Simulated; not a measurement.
# NbCrTe6, PBE: a self-consistent calculation at fixed positions

Program: an electronic-structure code (development build), plane waves with its own PAW datasets. The cell is a known structure type with other elements put in, at an estimated volume. It was generated, and needn't be a real material.

## Input

Lengths are in Å, energies in eV and positions fractional. Keys for the starting density, mixing and convergence are left out.

```yaml
crystal:
  lattice:
    - [0.0, 7.561781, 0.0]
    - [7.561781, 0.0, 0.0]
    - [3.780891, 3.780891, -5.768721]
  atoms:
    - { symbol: Nb, position: [0.0, 0.0, 0.0] }
    - { symbol: Cr, position: [0.5, 0.5, 0.0] }
    - { symbol: Te, position: [0.244, 0.244, 0.0] }
    - { symbol: Te, position: [0.244, 0.756, 0.0] }
    - { symbol: Te, position: [0.756, 0.756, 0.0] }
    - { symbol: Te, position: [0.756, 0.244, 0.0] }
    - { symbol: Te, position: [0.216, 0.216, 0.568] }
    - { symbol: Te, position: [0.784, 0.784, 0.432] }
kpoints:
  mp_grid: { grid: [3, 3, 3], shift: [0.0, 0.0, 0.5] }
magnetization:
  spin_polarized: false
scf:
  occupations: { method: fermi_dirac }
  lower_state_search: "off"
hamiltonian:
  pseudopotentials: { kind: paw }
  xc: pbe
basis:
  ecutwfc: 420
```

## Result

- Free energy: -49805.3505 eV per cell, -6225.6688 eV per atom (its zero depends on the PAW datasets)
- Energy extrapolated to zero smearing: -49805.1989 eV per cell
- Valence electrons: 123
- k-points at the start of the run: 6
- Spin: not polarised

Electrons near each atom are the smooth valence density's integral over a sphere (radii in Å: Nb 1.40, Cr 1.40, Te 1.40). The spheres may overlap, only waves up to 11 Å⁻¹ are summed, and the values aren't ionic charges.

| Atom | Electrons |
|---|---|
| Nb 1 | 11.80 |
| Cr 2 | 12.93 |
| Te 3 | 14.08 |
| Te 4 | 14.08 |
| Te 5 | 14.08 |
| Te 6 | 14.08 |
| Te 7 | 14.10 |
| Te 8 | 14.10 |

Long-wave Fourier components of the smooth valence density, as its integral over the cell times exp(-iG·r), in electrons:

| h k l | d, Å | Re | Im |
|---|---|---|---|
| 0 1 0 | 6.324 | 6.42 | 0.00 |
| 0 1 1 | 6.324 | 6.42 | 0.00 |
| 1 0 0 | 6.324 | 6.42 | 0.00 |
| 1 0 1 | 6.324 | 6.42 | 0.00 |
| 0 0 1 | 5.769 | 52.3 | 0.00 |
| 1 1 1 | 5.347 | 48.8 | 0.00 |
| 1 -1 0 | 5.347 | 48.8 | 0.00 |
| 1 -1 1 | 3.921 | -1.20 | 0.00 |
| 1 1 0 | 3.921 | -1.20 | 0.00 |
| 1 1 2 | 3.921 | -1.20 | 0.00 |
| 1 -1 -1 | 3.921 | -1.20 | 0.00 |
| 0 2 1 | 3.781 | -3.09 | 0.00 |
| 2 0 1 | 3.781 | -3.09 | 0.00 |
| 0 1 -1 | 3.428 | -13.3 | 0.00 |

This state isn't known to be the ground state.
